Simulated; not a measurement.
# O2Se2La2Cu2, PBE: a self-consistent calculation at fixed positions

Program: an electronic-structure code (development build), plane waves with its own PAW datasets. The cell is a known structure type with other elements put in, then strained and with its atoms displaced. It was generated, and needn't be a real material.

## Input

Lengths are in Å, energies in eV and positions fractional. Keys for the starting density, mixing and convergence are left out.

```yaml
crystal:
  lattice:
    - [3.947038, -0.002703, -0.001224]
    - [-0.002703, 3.955262, -0.002326]
    - [-0.002609, -0.004957, 8.455653]
  atoms:
    - { symbol: O, position: [0.27621, 0.761508, 0.995957] }
    - { symbol: O, position: [0.74996, 0.264823, 0.004092] }
    - { symbol: Se, position: [0.232587, 0.235892, 0.655033] }
    - { symbol: Se, position: [0.774454, 0.772256, 0.339379] }
    - { symbol: La, position: [0.211337, 0.236486, 0.158275] }
    - { symbol: La, position: [0.744688, 0.781556, 0.841774] }
    - { symbol: Cu, position: [0.200885, 0.759447, 0.494496] }
    - { symbol: Cu, position: [0.767401, 0.258272, 0.499812] }
kpoints:
  mp_grid: { grid: [5, 5, 2], shift: [0.5, 0.0, 0.0] }
magnetization:
  spin_polarized: false
scf:
  occupations: { method: fermi_dirac }
  lower_state_search: "off"
hamiltonian:
  pseudopotentials: { kind: paw }
  xc: pbe
basis:
  ecutwfc: 420
```

## Result

- Free energy: -37833.1858 eV per cell, -4729.1482 eV per atom (its zero depends on the PAW datasets)
- Energy extrapolated to zero smearing: -37833.1857 eV per cell
- Valence electrons: 104
- k-points at the start of the run: 26
- Spin: not polarised

Electrons near each atom are the smooth valence density's integral over a sphere (radii in Å: O 0.95, Se 1.40, La 1.40, Cu 1.40). The spheres may overlap, only waves up to 11 Å⁻¹ are summed, and the values aren't ionic charges.

| Atom | Electrons |
|---|---|
| O 1 | 5.70 |
| O 2 | 5.70 |
| Se 3 | 15.40 |
| Se 4 | 15.50 |
| La 5 | 8.34 |
| La 6 | 8.33 |
| Cu 7 | 19.08 |
| Cu 8 | 18.97 |

Long-wave Fourier components of the smooth valence density, as its integral over the cell times exp(-iG·r), in electrons:

| h k l | d, Å | Re | Im |
|---|---|---|---|
| 0 0 1 | 8.456 | -31.0 | -0.95 |
| 0 0 2 | 4.228 | 27.9 | 0.81 |
| 0 1 0 | 3.955 | 4.59 | -0.17 |
| 1 0 0 | 3.947 | 10.4 | 0.83 |
| 0 1 -1 | 3.584 | -12.6 | 0.42 |
| 0 1 1 | 3.581 | 10.7 | 0.32 |
| 1 0 -1 | 3.577 | -19.6 | 1.76 |
| 1 0 1 | 3.576 | 2.71 | -2.01 |
| 0 1 -2 | 2.890 | 26.2 | -1.61 |
| 0 1 2 | 2.887 | -29.0 | 0.28 |
| 1 0 -2 | 2.886 | 28.4 | 0.28 |
| 1 0 2 | 2.884 | -21.0 | -0.28 |
| 0 0 3 | 2.818 | -6.06 | -0.43 |
| 1 -1 0 | 2.796 | -8.04 | -2.83 |

This state isn't known to be the ground state.
